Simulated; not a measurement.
# V4Ga10, r2SCAN: a self-consistent calculation at fixed positions

Program: an electronic-structure code (development build), plane waves with its own PAW datasets. The cell is strained, with displaced atoms. It was generated, and needn't be a real material.

## Input

Lengths are in Å, energies in eV and positions fractional. Keys for the starting density, mixing and convergence are left out.

```yaml
crystal:
  lattice:
    - [8.822439, -0.004035, -0.081706]
    - [-0.004035, 8.807641, -0.09673]
    - [-0.024536, -0.029047, 2.652546]
  atoms:
    - { symbol: V, position: [0.322131, 0.828, 0.262795] }
    - { symbol: V, position: [0.167692, 0.313052, 0.470341] }
    - { symbol: V, position: [0.659234, 0.180335, 0.466936] }
    - { symbol: V, position: [0.880787, 0.700994, 0.407666] }
    - { symbol: Ga, position: [0.273697, 0.579378, 0.952656] }
    - { symbol: Ga, position: [0.434532, 0.28607, 0.017982] }
    - { symbol: Ga, position: [0.684144, 0.432433, 0.981211] }
    - { symbol: Ga, position: [0.559222, 0.719027, 0.968698] }
    - { symbol: Ga, position: [0.826708, 0.948308, 0.891983] }
    - { symbol: Ga, position: [0.938335, 0.170786, 0.954709] }
    - { symbol: Ga, position: [0.201939, 0.080648, 0.024686] }
    - { symbol: Ga, position: [0.064226, 0.787911, 0.957488] }
    - { symbol: Ga, position: [0.483776, 0.981457, 0.9963] }
    - { symbol: Ga, position: [0.992482, 0.486958, 0.944373] }
kpoints:
  mp_grid: { grid: [2, 2, 7], shift: [0.0, 0.0, 0.0] }
magnetization:
  spin_polarized: false
scf:
  occupations: { method: gaussian, width: 0.0444 }
  lower_state_search: "off"
hamiltonian:
  pseudopotentials: { kind: paw }
  xc: r2scan
basis:
  ecutwfc: 500
```

## Result

- Free energy: -49569.3220 eV per cell, -3540.6659 eV per atom (its zero depends on the PAW datasets)
- Energy extrapolated to zero smearing: -49569.3206 eV per cell
- Valence electrons: 182
- k-points at the start of the run: 16
- Spin: not polarised

Electrons near each atom are the smooth valence density's integral over a sphere (radii in Å: V 1.40, Ga 1.40). The spheres may overlap, only waves up to 11 Å⁻¹ are summed, and the values aren't ionic charges.

| Atom | Electrons |
|---|---|
| V 1 | 12.84 |
| V 2 | 12.48 |
| V 3 | 12.38 |
| V 4 | 12.71 |
| Ga 5 | 12.35 |
| Ga 6 | 12.37 |
| Ga 7 | 12.18 |
| Ga 8 | 12.21 |
| Ga 9 | 12.49 |
| Ga 10 | 12.47 |
| Ga 11 | 12.51 |
| Ga 12 | 12.89 |
| Ga 13 | 12.76 |
| Ga 14 | 12.51 |

Long-wave Fourier components of the smooth valence density, as its integral over the cell times exp(-iG·r), in electrons:

| h k l | d, Å | Re | Im |
|---|---|---|---|
| 1 0 0 | 8.821 | 5.68 | -6.09 |
| 0 1 0 | 8.806 | 6.54 | 0.53 |
| 1 -1 0 | 6.236 | -9.09 | -2.85 |
| 1 1 0 | 6.228 | -4.57 | 4.22 |
| 2 0 0 | 4.411 | 3.81 | 1.72 |
| 0 2 0 | 4.403 | -15.1 | -0.68 |
| 2 -1 0 | 3.946 | 15.9 | 4.25 |
| 2 1 0 | 3.942 | -13.7 | 15.4 |
| 1 -2 0 | 3.942 | -0.47 | 10.8 |
| 1 2 0 | 3.938 | 4.97 | -2.44 |
| 2 -2 0 | 3.118 | -12.2 | 2.52 |
| 2 2 0 | 3.114 | -13.3 | 6.47 |
| 3 0 0 | 2.940 | -0.59 | 17.2 |
| 0 3 0 | 2.935 | -4.27 | -7.49 |

This state isn't known to be the ground state.
